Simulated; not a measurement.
# Mn2V2As2, PBE: a self-consistent calculation at fixed positions

Program: an electronic-structure code (development build), plane waves with its own PAW datasets. The cell is strained, with displaced atoms. It was generated, and needn't be a real material.

## Input

Lengths are in Å, energies in eV and positions fractional. Keys for the starting density, mixing and convergence are left out.

```yaml
crystal:
  lattice:
    - [3.751812, -0.014691, 0.003498]
    - [-0.014691, 3.74738, 0.005081]
    - [0.006093, 0.008851, 6.547741]
  atoms:
    - { symbol: Mn, position: [0.983638, 0.55312, 0.35472] }
    - { symbol: Mn, position: [0.515594, 0.018666, 0.654265] }
    - { symbol: V, position: [0.011542, 0.98816, 0.996974] }
    - { symbol: V, position: [0.484607, 0.434916, 0.034131] }
    - { symbol: As, position: [0.019984, 0.577685, 0.731984] }
    - { symbol: As, position: [0.518389, 0.011291, 0.270125] }
kpoints:
  mp_grid: { grid: [5, 5, 3], shift: [0.0, 0.5, 0.0] }
magnetization:
  spin_polarized: false
scf:
  occupations: { method: fermi_dirac }
  lower_state_search: "off"
hamiltonian:
  pseudopotentials: { kind: paw }
  xc: pbe
basis:
  ecutwfc: 420
```

## Result

- Free energy: -23333.7319 eV per cell, -3888.9553 eV per atom (its zero depends on the PAW datasets)
- Energy extrapolated to zero smearing: -23333.5703 eV per cell
- Valence electrons: 86
- k-points at the start of the run: 38
- Spin: not polarised

Electrons near each atom are the smooth valence density's integral over a sphere (radii in Å: Mn 1.40, V 1.40, As 1.40). The spheres may overlap, only waves up to 11 Å⁻¹ are summed, and the values aren't ionic charges.

| Atom | Electrons |
|---|---|
| Mn 1 | 14.39 |
| Mn 2 | 14.34 |
| V 3 | 12.47 |
| V 4 | 12.53 |
| As 5 | 14.37 |
| As 6 | 14.54 |

Long-wave Fourier components of the smooth valence density, as its integral over the cell times exp(-iG·r), in electrons:

| h k l | d, Å | Re | Im |
|---|---|---|---|
| 0 0 1 | 6.548 | 3.67 | -1.79 |
| 1 0 0 | 3.752 | -0.01 | 0.60 |
| 0 1 0 | 3.747 | 2.67 | 3.89 |
| 0 0 2 | 3.274 | -10.4 | -2.74 |
| 1 0 1 | 3.258 | 2.23 | 2.51 |
| 0 1 1 | 3.256 | -1.74 | -5.47 |
| 1 0 -1 | 3.253 | -2.50 | -8.11 |
| 0 1 -1 | 3.248 | 3.36 | -4.12 |
| 1 -1 0 | 2.662 | -21.4 | -10.7 |
| 1 1 0 | 2.641 | -21.0 | 15.0 |
| 1 0 2 | 2.469 | 0.73 | 14.6 |
| 0 1 2 | 2.469 | -4.89 | -15.5 |
| 1 -1 -1 | 2.466 | 25.6 | 1.25 |
| 1 -1 1 | 2.465 | 25.7 | -2.25 |

This state isn't known to be the ground state.
